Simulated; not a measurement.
# F3Mo, PBEsol with spin-orbit coupling: a self-consistent calculation at fixed positions

Program: an electronic-structure code (development build), plane waves with its own PAW datasets. The cell is strained, with displaced atoms. It was generated, and needn't be a real material.

## Input

Lengths are in Å, energies in eV and positions fractional. Keys for the starting density, mixing and convergence are left out.

```yaml
crystal:
  lattice:
    - [3.820116, 0.113148, 0.003791]
    - [0.113148, 4.028074, -0.021857]
    - [0.003791, -0.021857, 3.821488]
  atoms:
    - { symbol: F, position: [0.51092, 0.010491, 0.980298] }
    - { symbol: F, position: [0.967301, 0.534022, 0.033028] }
    - { symbol: F, position: [0.988067, 0.025716, 0.502033] }
    - { symbol: Mo, position: [0.021084, 0.001996, 0.003497], spin: 2, spin_axis: [0.99956, 0.02961, 0.00099] }
kpoints:
  mp_grid: { grid: [5, 5, 5], shift: [0.0, 0.5, 0.5] }
magnetization:
  noncollinear: true
  spin_orbit: true
scf:
  occupations: { method: gaussian, width: 0.26 }
hamiltonian:
  pseudopotentials: { kind: paw_fr }
  xc: pbesol
basis:
  ecutwfc: 420
```

## Result

- Free energy: -7299.1373 eV per cell, -1824.7843 eV per atom (its zero depends on the PAW datasets)
- Energy extrapolated to zero smearing: -7299.1059 eV per cell
- Valence electrons: 35
- k-points at the start of the run: 125
- Spin: spinor wavefunctions
- Total spin moment of the cell: about (1.9, -1.0, -1.1) μB

Electrons near each atom are the smooth valence density's integral over a sphere (radii in Å: F 0.96, Mo 1.40). The spheres may overlap, only waves up to 11 Å⁻¹ are summed, and the values aren't ionic charges. The spin moments are the program's own, under a smooth weight round each atom that overlaps its neighbours', so an atom can show some of a neighbour's spin and they needn't add up to the total.

| Atom | Electrons | Spin moment (x, y, z), μB |
|---|---|---|
| F 1 | 6.85 | 0.31, -0.16, -0.18 |
| F 2 | 6.77 | 0.24, -0.12, -0.14 |
| F 3 | 6.84 | 0.30, -0.15, -0.17 |
| Mo 4 | 13.56 | 1.30, -0.66, -0.74 |

Long-wave Fourier components of the smooth valence density, as the integral over the cell of the density times exp(-iG·r), in electrons:

| h k l | d, Å | Re | Im |
|---|---|---|---|
| 0 1 0 | 4.023 | 15.8 | -0.20 |
| 0 0 1 | 3.821 | 15.2 | -0.63 |
| 1 0 0 | 3.815 | 15.1 | 0.87 |
| 1 1 0 | 2.852 | 1.96 | -0.76 |
| 0 1 -1 | 2.786 | 1.86 | -0.10 |
| 0 1 1 | 2.755 | 2.35 | 3.11 |
| 1 0 1 | 2.703 | 1.67 | -1.69 |
| 1 0 -1 | 2.697 | 1.38 | 1.82 |
| 1 -1 0 | 2.692 | 1.97 | -1.72 |
| 1 1 -1 | 2.292 | -7.78 | -0.08 |
| 1 1 1 | 2.279 | -7.93 | 0.55 |
| 1 -1 1 | 2.210 | -7.69 | -3.20 |
| 1 -1 -1 | 2.191 | -6.88 | -3.61 |
| 0 2 0 | 2.011 | 15.9 | -3.59 |

This state isn't known to be the ground state.
